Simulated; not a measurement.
# HgS4Cd, PBE: a self-consistent calculation at fixed positions

Program: an electronic-structure code (development build), plane waves with its own PAW datasets. The cell is disordered. It was generated, and needn't be a real material.

## Input

Lengths are in Å, energies in eV and positions fractional. Keys for the starting density, mixing and convergence are left out.

```yaml
crystal:
  lattice:
    - [7.287503, -0.14894, -1.039584]
    - [0.186006, 6.588284, 0.74881]
    - [0.411236, 0.327465, 6.598907]
  atoms:
    - { symbol: Hg, position: [0.20573, 0.106787, 0.424002] }
    - { symbol: S, position: [0.889903, 0.662537, 0.34174] }
    - { symbol: S, position: [0.695218, 0.170238, 0.294837] }
    - { symbol: S, position: [0.787947, 0.531841, 0.848877] }
    - { symbol: S, position: [0.957476, 0.029813, 0.903828] }
    - { symbol: Cd, position: [0.363894, 0.659155, 0.109378] }
kpoints:
  mp_grid: { grid: [3, 3, 3], shift: [0.5, 0.5, 0.0] }
magnetization:
  spin_polarized: false
scf:
  occupations: { method: fermi_dirac, width: 0.0951 }
  lower_state_search: "off"
hamiltonian:
  pseudopotentials: { kind: paw }
  xc: pbe
basis:
  ecutwfc: 420
```

## Result

- Free energy: -25665.5761 eV per cell, -4277.5960 eV per atom (its zero depends on the PAW datasets)
- Energy extrapolated to zero smearing: -25665.3693 eV per cell
- Valence electrons: 64
- k-points at the start of the run: 14
- Spin: not polarised

Electrons near each atom are the smooth valence density's integral over a sphere (radii in Å: Hg 1.40, S 1.32, Cd 1.40). The spheres may overlap, only waves up to 11 Å⁻¹ are summed, and the values aren't ionic charges.

| Atom | Electrons |
|---|---|
| Hg 1 | 18.37 |
| S 2 | 4.70 |
| S 3 | 4.71 |
| S 4 | 4.68 |
| S 5 | 4.70 |
| Cd 6 | 18.41 |

Long-wave Fourier components of the smooth valence density, as its integral over the cell times exp(-iG·r), in electrons:

| h k l | d, Å | Re | Im |
|---|---|---|---|
| 1 0 0 | 7.339 | 1.52 | -16.6 |
| 0 1 0 | 6.544 | 4.11 | 3.93 |
| 0 0 1 | 6.510 | 0.96 | -21.7 |
| 1 0 -1 | 5.076 | 3.32 | -1.70 |
| 0 1 1 | 5.045 | -13.4 | 17.7 |
| 1 1 0 | 4.896 | 11.5 | -16.5 |
| 1 -1 0 | 4.872 | 8.72 | 0.45 |
| 1 0 1 | 4.688 | -22.8 | 11.5 |
| 0 1 -1 | 4.279 | -19.4 | 19.2 |
| 1 -1 -1 | 4.276 | -16.2 | 18.9 |
| 1 1 1 | 4.049 | 18.9 | 1.79 |
| 1 1 -1 | 3.790 | 21.6 | 13.1 |
| 2 0 0 | 3.670 | -16.3 | 11.5 |
| 1 -1 1 | 3.610 | -5.70 | 20.9 |

This state isn't known to be the ground state.
